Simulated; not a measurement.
# ReO3, PBE: a self-consistent calculation at fixed positions

Program: an electronic-structure code (development build), plane waves with its own PAW datasets. The cell is strained, with displaced atoms. It was generated, and needn't be a real material.

## Input

Lengths are in Å, energies in eV and positions fractional. Keys for the starting density, mixing and convergence are left out.

```yaml
crystal:
  lattice:
    - [3.726099, -0.016608, 0.030884]
    - [-0.016608, 3.767793, -0.00955]
    - [0.030884, -0.00955, 3.717946]
  atoms:
    - { symbol: Re, position: [0.024011, 0.014285, 0.035554] }
    - { symbol: O, position: [0.491408, 0.040917, 0.992658] }
    - { symbol: O, position: [0.968916, 0.501568, 0.042374] }
    - { symbol: O, position: [0.019048, 0.01672, 0.480066] }
kpoints:
  mp_grid: { grid: [5, 5, 5], shift: [0.0, 0.0, 0.5] }
magnetization:
  spin_polarized: false
scf:
  occupations: { method: gaussian, width: 0.1952 }
  lower_state_search: "off"
hamiltonian:
  pseudopotentials: { kind: paw }
  xc: pbe
basis:
  ecutwfc: 420
```

## Result

- Free energy: -12568.5523 eV per cell, -3142.1381 eV per atom (its zero depends on the PAW datasets)
- Energy extrapolated to zero smearing: -12568.5340 eV per cell
- Valence electrons: 33
- k-points at the start of the run: 63
- Spin: not polarised

Electrons near each atom are the smooth valence density's integral over a sphere (radii in Å: Re 1.40, O 0.95). The spheres may overlap, only waves up to 11 Å⁻¹ are summed, and the values aren't ionic charges.

| Atom | Electrons |
|---|---|
| Re 1 | 15.49 |
| O 2 | 5.87 |
| O 3 | 5.81 |
| O 4 | 5.96 |

Long-wave Fourier components of the smooth valence density, as the integral over the cell of the density times exp(-iG·r), in electrons:

| h k l | d, Å | Re | Im |
|---|---|---|---|
| 0 1 0 | 3.768 | 14.4 | -2.61 |
| 1 0 0 | 3.726 | 14.3 | -1.36 |
| 0 0 1 | 3.717 | 14.2 | -3.85 |
| 1 -1 0 | 2.661 | 3.15 | -2.60 |
| 1 0 1 | 2.654 | 2.40 | -3.35 |
| 0 1 -1 | 2.653 | 2.87 | -0.35 |
| 0 1 1 | 2.640 | 2.56 | -2.01 |
| 1 1 0 | 2.638 | 2.67 | -2.53 |
| 1 0 -1 | 2.610 | 2.50 | 3.23 |
| 1 -1 1 | 2.180 | -4.78 | -2.88 |
| 1 1 1 | 2.159 | -5.28 | -1.30 |
| 1 -1 -1 | 2.148 | -4.31 | -1.03 |
| 1 1 -1 | 2.143 | -4.11 | 0.42 |
| 0 2 0 | 1.884 | 12.0 | -2.74 |

This state isn't known to be the ground state.
